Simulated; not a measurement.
# O16La8F, a composed functional: a self-consistent calculation at fixed positions

Program: an electronic-structure code (development build), plane waves with its own PAW datasets. The cell is a crystal's, with a point defect. It was generated, and needn't be a real material.

## Input

Lengths are in Å, energies in eV and positions fractional. Keys for the starting density, mixing and convergence are left out.

```yaml
crystal:
  lattice:
    - [9.50661, -0.167375, -5.736593]
    - [-0.09611, 6.338835, 0.029897]
    - [3.240447, -0.022577, 5.651665]
  atoms:
    - { symbol: O, position: [0.096923, 0.390966, 0.362137] }
    - { symbol: O, position: [0.604647, 0.378657, 0.88792] }
    - { symbol: O, position: [0.158674, 0.886462, 0.425439] }
    - { symbol: O, position: [0.660572, 0.885673, 0.92124] }
    - { symbol: O, position: [0.399861, 0.600943, 0.149653] }
    - { symbol: O, position: [0.9011, 0.5743, 0.662809] }
    - { symbol: O, position: [0.353467, 0.093323, 0.089506] }
    - { symbol: O, position: [0.855253, 0.099878, 0.600796] }
    - { symbol: La, position: [0.128987, 0.120345, 0.127633] }
    - { symbol: La, position: [0.635199, 0.114788, 0.569478] }
    - { symbol: La, position: [0.119661, 0.648754, 0.644979] }
    - { symbol: La, position: [0.618866, 0.623602, 0.15182] }
    - { symbol: La, position: [0.365539, 0.855945, 0.359957] }
    - { symbol: La, position: [0.869129, 0.888389, 0.881576] }
    - { symbol: La, position: [0.369054, 0.3716, 0.86818] }
    - { symbol: La, position: [0.883129, 0.36797, 0.379584] }
    - { symbol: O, position: [0.416471, 0.17114, 0.61558] }
    - { symbol: O, position: [0.89077, 0.181794, 0.075693] }
    - { symbol: O, position: [0.348906, 0.654797, 0.670128] }
    - { symbol: O, position: [0.846228, 0.666802, 0.152144] }
    - { symbol: O, position: [0.07904, 0.86471, 0.92644] }
    - { symbol: O, position: [0.593032, 0.85127, 0.392387] }
    - { symbol: O, position: [0.181499, 0.327525, 0.823327] }
    - { symbol: O, position: [0.662871, 0.36032, 0.325647] }
    - { symbol: F, position: [0.647565, 0.622302, 0.678696] }
kpoints:
  mp_grid: { grid: [2, 3, 3], shift: [0.0, 0.0, 0.0] }
magnetization:
  spin_polarized: false
scf:
  occupations: { method: cold, width: 0.0154 }
  lower_state_search: "off"
hamiltonian:
  pseudopotentials: { kind: paw }
  xc: { exchange: r2scan, correlation: pbesol }
basis:
  ecutwfc: 500
```

## Result

- Free energy: -60139.7683 eV per cell, -2405.5907 eV per atom (its zero depends on the PAW datasets)
- Energy extrapolated to zero smearing: -60139.7681 eV per cell
- Valence electrons: 191
- k-points at the start of the run: 10
- Spin: not polarised

Electrons near each atom are the smooth valence density's integral over a sphere (radii in Å: O 0.95, La 1.40, F 0.96). The spheres may overlap, only waves up to 11 Å⁻¹ are summed, and the values aren't ionic charges.

| Atom | Electrons |
|---|---|
| O 1 | 5.61 |
| O 2 | 5.42 |
| O 3 | 5.71 |
| O 4 | 5.52 |
| O 5 | 5.68 |
| O 6 | 5.58 |
| O 7 | 5.61 |
| O 8 | 5.66 |
| La 9 | 8.33 |
| La 10 | 8.40 |
| La 11 | 8.35 |
| La 12 | 8.55 |
| La 13 | 8.34 |
| La 14 | 8.40 |
| La 15 | 8.55 |
| La 16 | 8.37 |
| O 17 | 5.59 |
| O 18 | 5.59 |
| O 19 | 5.59 |
| O 20 | 5.56 |
| O 21 | 5.73 |
| O 22 | 5.78 |
| O 23 | 5.67 |
| O 24 | 5.73 |
| F 25 | 6.51 |

Long-wave Fourier components of the smooth valence density, as its integral over the cell times exp(-iG·r), in electrons:

| h k l | d, Å | Re | Im |
|---|---|---|---|
| 1 0 0 | 11.097 | -3.71 | 6.08 |
| 0 0 1 | 6.513 | -1.40 | 3.56 |
| 0 1 0 | 6.337 | -3.69 | 4.01 |
| 1 0 -1 | 5.673 | 1.07 | -2.68 |
| 1 -1 0 | 5.577 | 6.78 | 0.14 |
| 1 0 1 | 5.563 | 2.17 | -1.21 |
| 2 0 0 | 5.548 | -4.99 | -3.68 |
| 1 1 0 | 5.431 | 2.02 | -7.18 |
| 0 1 -1 | 4.559 | 4.48 | 2.00 |
| 0 1 1 | 4.524 | 1.20 | -5.39 |
| 2 0 -1 | 4.271 | -0.17 | 8.88 |
| 1 -1 -1 | 4.246 | 40.1 | -10.3 |
| 2 -1 0 | 4.239 | -8.10 | 1.46 |
| 1 -1 1 | 4.226 | 41.8 | 5.57 |

This state isn't known to be the ground state.
